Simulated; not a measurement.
# Cu2As2O7, r2SCAN: a self-consistent calculation at fixed positions

Program: an electronic-structure code (development build), plane waves with its own PAW datasets. The cell is strained, with displaced atoms. It was generated, and needn't be a real material.

## Input

Lengths are in Å, energies in eV and positions fractional. Keys for the starting density, mixing and convergence are left out.

```yaml
crystal:
  lattice:
    - [3.409844, 3.993159, 0.024304]
    - [3.380304, -3.967826, 0.042893]
    - [1.564615, 0.016254, -4.47678]
  atoms:
    - { symbol: Cu, position: [0.317743, 0.690008, 0.492695] }
    - { symbol: Cu, position: [0.683424, 0.312358, 0.500815] }
    - { symbol: As, position: [0.198613, 0.201217, 0.101661] }
    - { symbol: As, position: [0.793727, 0.788761, 0.905426] }
    - { symbol: O, position: [0.003685, 0.99674, 0.997834] }
    - { symbol: O, position: [0.394648, 0.405587, 0.755465] }
    - { symbol: O, position: [0.599862, 0.599662, 0.242121] }
    - { symbol: O, position: [0.390214, 0.069127, 0.297456] }
    - { symbol: O, position: [0.940542, 0.610416, 0.69609] }
    - { symbol: O, position: [0.605791, 0.935924, 0.692918] }
    - { symbol: O, position: [0.053421, 0.389245, 0.297072] }
kpoints:
  mp_grid: { grid: [4, 4, 4], shift: [0.5, 0.5, 0.5] }
magnetization:
  spin_polarized: false
scf:
  occupations: { method: methfessel_paxton, width: 0.1455 }
  lower_state_search: "off"
hamiltonian:
  pseudopotentials: { kind: paw }
  xc: r2scan
basis:
  ecutwfc: 500
```

## Result

- Free energy: -26963.4727 eV per cell, -2451.2248 eV per atom (its zero depends on the PAW datasets)
- Energy extrapolated to zero smearing: -26963.4705 eV per cell
- Valence electrons: 110
- k-points at the start of the run: 32
- Spin: not polarised

Electrons near each atom are the smooth valence density's integral over a sphere (radii in Å: Cu 1.40, As 1.40, O 0.95). The spheres may overlap, only waves up to 11 Å⁻¹ are summed, and the values aren't ionic charges.

| Atom | Electrons |
|---|---|
| Cu 1 | 19.22 |
| Cu 2 | 19.20 |
| As 3 | 17.30 |
| As 4 | 17.08 |
| O 5 | 6.19 |
| O 6 | 5.82 |
| O 7 | 5.87 |
| O 8 | 5.85 |
| O 9 | 5.84 |
| O 10 | 5.78 |
| O 11 | 5.85 |

Long-wave Fourier components of the smooth valence density, as its integral over the cell times exp(-iG·r), in electrons:

| h k l | d, Å | Re | Im |
|---|---|---|---|
| 1 0 0 | 5.017 | -8.21 | 0.03 |
| 0 1 0 | 4.990 | -7.97 | 0.39 |
| 0 0 1 | 4.492 | -14.7 | -1.19 |
| 1 -1 0 | 3.980 | 5.96 | -0.35 |
| 1 0 1 | 3.868 | 6.19 | -0.13 |
| 0 1 1 | 3.841 | 4.93 | 0.03 |
| 1 1 0 | 3.216 | 2.25 | -1.44 |
| 1 1 1 | 3.133 | -53.0 | -0.95 |
| 0 1 -1 | 2.993 | 32.7 | 0.50 |
| 1 0 -1 | 2.991 | 34.6 | 0.05 |
| 1 -1 1 | 2.986 | 43.6 | -0.14 |
| 1 -1 -1 | 2.972 | 42.8 | -0.32 |
| 2 0 0 | 2.508 | -18.3 | -0.40 |
| 0 2 0 | 2.495 | -20.6 | -0.74 |

This state isn't known to be the ground state.
